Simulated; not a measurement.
# Lu4In4Rh4, PBE: a self-consistent calculation at fixed positions

Program: an electronic-structure code (development build), plane waves with its own PAW datasets. The cell is strained, with displaced atoms. It was generated, and needn't be a real material.

## Input

Lengths are in Å, energies in eV and positions fractional. Keys for the starting density, mixing and convergence are left out.

```yaml
crystal:
  lattice:
    - [6.821722, -0.011016, 0.129288]
    - [-0.006592, 4.134733, -0.071167]
    - [0.158861, -0.146116, 8.546622]
  atoms:
    - { symbol: Lu, position: [0.033082, 0.204716, 0.807238] }
    - { symbol: Lu, position: [0.476078, 0.777929, 0.338905] }
    - { symbol: Lu, position: [0.539708, 0.254888, 0.653574] }
    - { symbol: Lu, position: [0.950196, 0.745359, 0.180989] }
    - { symbol: In, position: [0.114689, 0.273951, 0.439331] }
    - { symbol: In, position: [0.338763, 0.790337, 0.935149] }
    - { symbol: In, position: [0.61832, 0.254052, 0.019025] }
    - { symbol: In, position: [0.849315, 0.681674, 0.591325] }
    - { symbol: Rh, position: [0.7083, 0.2428, 0.372797] }
    - { symbol: Rh, position: [0.739529, 0.743424, 0.860486] }
    - { symbol: Rh, position: [0.228464, 0.267961, 0.135575] }
    - { symbol: Rh, position: [0.26099, 0.688545, 0.600478] }
kpoints:
  mp_grid: { grid: [3, 4, 2], shift: [0.0, 0.5, 0.0] }
magnetization:
  spin_polarized: false
scf:
  occupations: { method: fermi_dirac }
  lower_state_search: "off"
hamiltonian:
  pseudopotentials: { kind: paw }
  xc: pbe
basis:
  ecutwfc: 420
```

## Result

- Free energy: -106938.1944 eV per cell, -8911.5162 eV per atom (its zero depends on the PAW datasets)
- Energy extrapolated to zero smearing: -106938.0796 eV per cell
- Valence electrons: 220
- k-points at the start of the run: 12
- Spin: not polarised

Electrons near each atom are the smooth valence density's integral over a sphere (radii in Å: Lu 1.40, In 1.40, Rh 1.40). The spheres may overlap, only waves up to 11 Å⁻¹ are summed, and the values aren't ionic charges.

| Atom | Electrons |
|---|---|
| Lu 1 | 22.90 |
| Lu 2 | 23.07 |
| Lu 3 | 23.07 |
| Lu 4 | 22.84 |
| In 5 | 11.81 |
| In 6 | 11.65 |
| In 7 | 11.70 |
| In 8 | 11.88 |
| Rh 9 | 16.47 |
| Rh 10 | 16.57 |
| Rh 11 | 16.33 |
| Rh 12 | 16.50 |

Long-wave Fourier components of the smooth valence density, as its integral over the cell times exp(-iG·r), in electrons:

| h k l | d, Å | Re | Im |
|---|---|---|---|
| 0 0 1 | 8.538 | -9.33 | 3.67 |
| 1 0 0 | 6.818 | -3.88 | 3.92 |
| 1 0 1 | 5.428 | 14.8 | 0.79 |
| 1 0 -1 | 5.233 | 21.2 | -1.30 |
| 0 0 2 | 4.269 | -17.8 | 0.28 |
| 0 1 0 | 4.133 | -1.79 | -1.49 |
| 0 1 -1 | 3.771 | -10.6 | 3.07 |
| 1 0 2 | 3.681 | -30.7 | -14.7 |
| 0 1 1 | 3.671 | 27.8 | 1.16 |
| 1 0 -2 | 3.559 | 2.81 | 1.44 |
| 1 -1 0 | 3.538 | 0.21 | -0.12 |
| 1 1 0 | 3.531 | -4.33 | 0.22 |
| 2 0 0 | 3.409 | 15.6 | -10.4 |
| 1 -1 1 | 3.326 | 21.9 | 0.25 |

This state isn't known to be the ground state.
